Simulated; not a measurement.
# BiN2Th2, PBE: a self-consistent calculation at fixed positions

Program: an electronic-structure code (development build), plane waves with its own PAW datasets. The cell matches entry 2106253 of the Crystallography Open Database, at 0.980 times its volume per atom.

## Input

Lengths are in Å, energies in eV and positions fractional. Keys for the starting density, mixing and convergence are left out.

```yaml
crystal:
  lattice:
    - [0.0, 4.047674, 0.0]
    - [4.047674, 0.0, 0.0]
    - [2.023837, 2.023837, -6.764333]
  atoms:
    - { symbol: Bi, position: [0.0, 0.0, 0.0] }
    - { symbol: "N", position: [0.25, 0.75, 0.5] }
    - { symbol: "N", position: [0.75, 0.25, 0.5] }
    - { symbol: Th, position: [0.344, 0.344, 0.312] }
    - { symbol: Th, position: [0.656, 0.656, 0.688] }
kpoints:
  mp_grid: { grid: [5, 5, 3], shift: [0.5, 0.5, 0.0] }
magnetization:
  spin_polarized: false
scf:
  occupations: { method: fermi_dirac }
  lower_state_search: "off"
hamiltonian:
  pseudopotentials: { kind: paw }
  xc: pbe
basis:
  ecutwfc: 420
```

## Result

- Free energy: -39638.8076 eV per cell, -7927.7615 eV per atom (its zero depends on the PAW datasets)
- Energy extrapolated to zero smearing: -39638.7524 eV per cell
- Valence electrons: 49
- k-points at the start of the run: 24
- Spin: not polarised

Electrons near each atom are the smooth valence density's integral over a sphere (radii in Å: Bi 1.40, N 1.02, Th 1.40). The spheres may overlap, only waves up to 11 Å⁻¹ are summed, and the values aren't ionic charges.

| Atom | Electrons |
|---|---|
| Bi 1 | 12.95 |
| N 2 | 4.91 |
| N 3 | 4.91 |
| Th 4 | 8.65 |
| Th 5 | 8.65 |

Long-wave Fourier components of the smooth valence density, as its integral over the cell times exp(-iG·r), in electrons:

| h k l | d, Å | Re | Im |
|---|---|---|---|
| 0 0 1 | 6.764 | -3.65 | 0.00 |
| 0 1 0 | 3.878 | 3.55 | 0.00 |
| 0 1 1 | 3.878 | 3.56 | 0.00 |
| 1 0 0 | 3.878 | 3.55 | 0.00 |
| 1 0 1 | 3.878 | 3.56 | 0.00 |
| 0 0 2 | 3.382 | 9.80 | 0.00 |
| 0 1 2 | 3.012 | 15.6 | 0.00 |
| 0 1 -1 | 3.012 | 15.6 | 0.00 |
| 1 0 2 | 3.012 | 15.6 | 0.00 |
| 1 0 -1 | 3.012 | 15.6 | 0.00 |
| 1 1 1 | 2.862 | 7.73 | 0.00 |
| 1 -1 0 | 2.862 | 7.73 | 0.00 |
| 1 1 0 | 2.636 | 10.8 | 0.00 |
| 1 1 2 | 2.636 | 10.8 | 0.00 |

This state isn't known to be the ground state.
